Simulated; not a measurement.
# IrF6Ba, a composed functional: a self-consistent calculation at fixed positions

Program: an electronic-structure code (development build), plane waves with its own PAW datasets. The cell is strained, with displaced atoms. It was generated, and needn't be a real material.

## Input

Lengths are in Å, energies in eV and positions fractional. Keys for the starting density, mixing and convergence are left out.

```yaml
crystal:
  lattice:
    - [3.858689, 2.18114, 2.337567]
    - [-3.808402, 2.142499, 2.294945]
    - [-0.008321, -4.472431, 2.44714]
  atoms:
    - { symbol: Ir, position: [0.978448, 0.980897, 0.975768] }
    - { symbol: F, position: [0.229898, 0.349203, 0.908101] }
    - { symbol: F, position: [0.921737, 0.186314, 0.306385] }
    - { symbol: F, position: [0.29677, 0.945299, 0.23698] }
    - { symbol: F, position: [0.753839, 0.71111, 0.074647] }
    - { symbol: F, position: [0.054016, 0.732671, 0.701568] }
    - { symbol: F, position: [0.720865, 0.107304, 0.77847] }
    - { symbol: Ba, position: [0.500005, 0.508551, 0.47544] }
kpoints:
  mp_grid: { grid: [4, 4, 4], shift: [0.0, 0.0, 0.0] }
magnetization:
  spin_polarized: false
scf:
  occupations: { method: gaussian, width: 0.0192 }
  lower_state_search: "off"
hamiltonian:
  pseudopotentials: { kind: paw }
  xc: { exchange: { slater: 0.81, pbe: 0.19 }, correlation: lda }
basis:
  ecutwfc: 420
```

## Result

- Free energy: -22347.0013 eV per cell, -2793.3752 eV per atom (its zero depends on the PAW datasets)
- Energy extrapolated to zero smearing: -22346.9983 eV per cell
- Valence electrons: 69
- k-points at the start of the run: 36
- Spin: not polarised

Electrons near each atom are the smooth valence density's integral over a sphere (radii in Å: Ir 1.40, F 0.96, Ba 1.40). The spheres may overlap, only waves up to 11 Å⁻¹ are summed, and the values aren't ionic charges.

| Atom | Electrons |
|---|---|
| Ir 1 | 17.31 |
| F 2 | 6.65 |
| F 3 | 6.72 |
| F 4 | 6.71 |
| F 5 | 6.83 |
| F 6 | 6.76 |
| F 7 | 6.80 |
| Ba 8 | 7.26 |

Long-wave Fourier components of the smooth valence density, as its integral over the cell times exp(-iG·r), in electrons:

| h k l | d, Å | Re | Im |
|---|---|---|---|
| 0 0 1 | 4.939 | 15.7 | 1.67 |
| 1 0 0 | 4.827 | 16.6 | 2.79 |
| 0 1 0 | 4.757 | 14.5 | 1.47 |
| 1 0 -1 | 3.846 | 14.4 | -1.92 |
| 1 -1 0 | 3.833 | 15.6 | 2.65 |
| 0 1 -1 | 3.812 | 12.7 | 4.49 |
| 1 0 1 | 3.159 | 9.55 | 5.30 |
| 0 1 1 | 3.138 | 10.2 | -1.04 |
| 1 1 0 | 3.069 | 11.2 | 4.95 |
| 1 -1 1 | 3.029 | 13.4 | -0.13 |
| 1 -1 -1 | 3.028 | 14.9 | 3.48 |
| 1 1 -1 | 2.956 | 16.4 | 3.60 |
| 0 0 2 | 2.470 | -2.41 | 4.88 |
| 2 0 0 | 2.414 | -1.93 | 3.04 |

This state isn't known to be the ground state.
